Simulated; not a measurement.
# S4I4, PBE: a self-consistent calculation at fixed positions

Program: an electronic-structure code (development build), plane waves with its own PAW datasets. The cell is a known structure type with other elements put in, then strained and with its atoms displaced. It was generated, and needn't be a real material.

## Input

Lengths are in Å, energies in eV and positions fractional. Keys for the starting density, mixing and convergence are left out.

```yaml
crystal:
  lattice:
    - [4.436416, 0.002743, 0.038582]
    - [0.002743, 4.446033, -0.017349]
    - [0.121779, -0.054758, 14.048006]
  atoms:
    - { symbol: S, position: [0.982993, 0.024804, 0.011816] }
    - { symbol: S, position: [0.530123, 0.975283, 0.50236] }
    - { symbol: S, position: [0.47519, 0.495115, 0.003153] }
    - { symbol: S, position: [0.026924, 0.551198, 0.494891] }
    - { symbol: I, position: [0.252781, 0.235449, 0.154619] }
    - { symbol: I, position: [0.287804, 0.222008, 0.645816] }
    - { symbol: I, position: [0.747327, 0.765961, 0.347077] }
    - { symbol: I, position: [0.733856, 0.786991, 0.860835] }
kpoints:
  mp_grid: { grid: [4, 4, 2], shift: [0.5, 0.5, 0.5] }
magnetization:
  spin_polarized: false
scf:
  occupations: { method: fermi_dirac }
  lower_state_search: "off"
hamiltonian:
  pseudopotentials: { kind: paw }
  xc: pbe
total_charge: 1
basis:
  ecutwfc: 420
```

## Result

- Free energy: -33659.3415 eV per cell, -4207.4177 eV per atom (its zero depends on the PAW datasets)
- Energy extrapolated to zero smearing: -33659.2199 eV per cell
- Valence electrons: 91
- k-points at the start of the run: 16
- Spin: not polarised

Electrons near each atom are the smooth valence density's integral over a sphere (radii in Å: S 1.32, I 1.40). The spheres may overlap, only waves up to 11 Å⁻¹ are summed, and the values aren't ionic charges.

| Atom | Electrons |
|---|---|
| S 1 | 4.93 |
| S 2 | 4.98 |
| S 3 | 4.89 |
| S 4 | 4.84 |
| I 5 | 14.98 |
| I 6 | 14.95 |
| I 7 | 14.96 |
| I 8 | 14.95 |

Long-wave Fourier components of the smooth valence density, as its integral over the cell times exp(-iG·r), in electrons:

| h k l | d, Å | Re | Im |
|---|---|---|---|
| 0 0 1 | 14.046 | 0.39 | -2.02 |
| 0 0 2 | 7.023 | 2.99 | -0.39 |
| 0 0 3 | 4.682 | 0.56 | 3.92 |
| 0 1 0 | 4.446 | 7.82 | 0.95 |
| 1 0 0 | 4.436 | -4.75 | 0.20 |
| 1 0 1 | 4.251 | 1.00 | -2.49 |
| 0 1 -1 | 4.248 | -0.07 | -3.30 |
| 0 1 1 | 4.229 | 0.58 | 0.67 |
| 1 0 -1 | 4.209 | 0.97 | 4.29 |
| 1 0 2 | 3.780 | -43.8 | 2.50 |
| 0 1 -2 | 3.770 | 43.0 | 2.09 |
| 0 1 2 | 3.743 | -46.3 | 2.28 |
| 1 0 -2 | 3.721 | 45.4 | -0.44 |
| 0 0 4 | 3.511 | -25.3 | 1.14 |

This state isn't known to be the ground state.
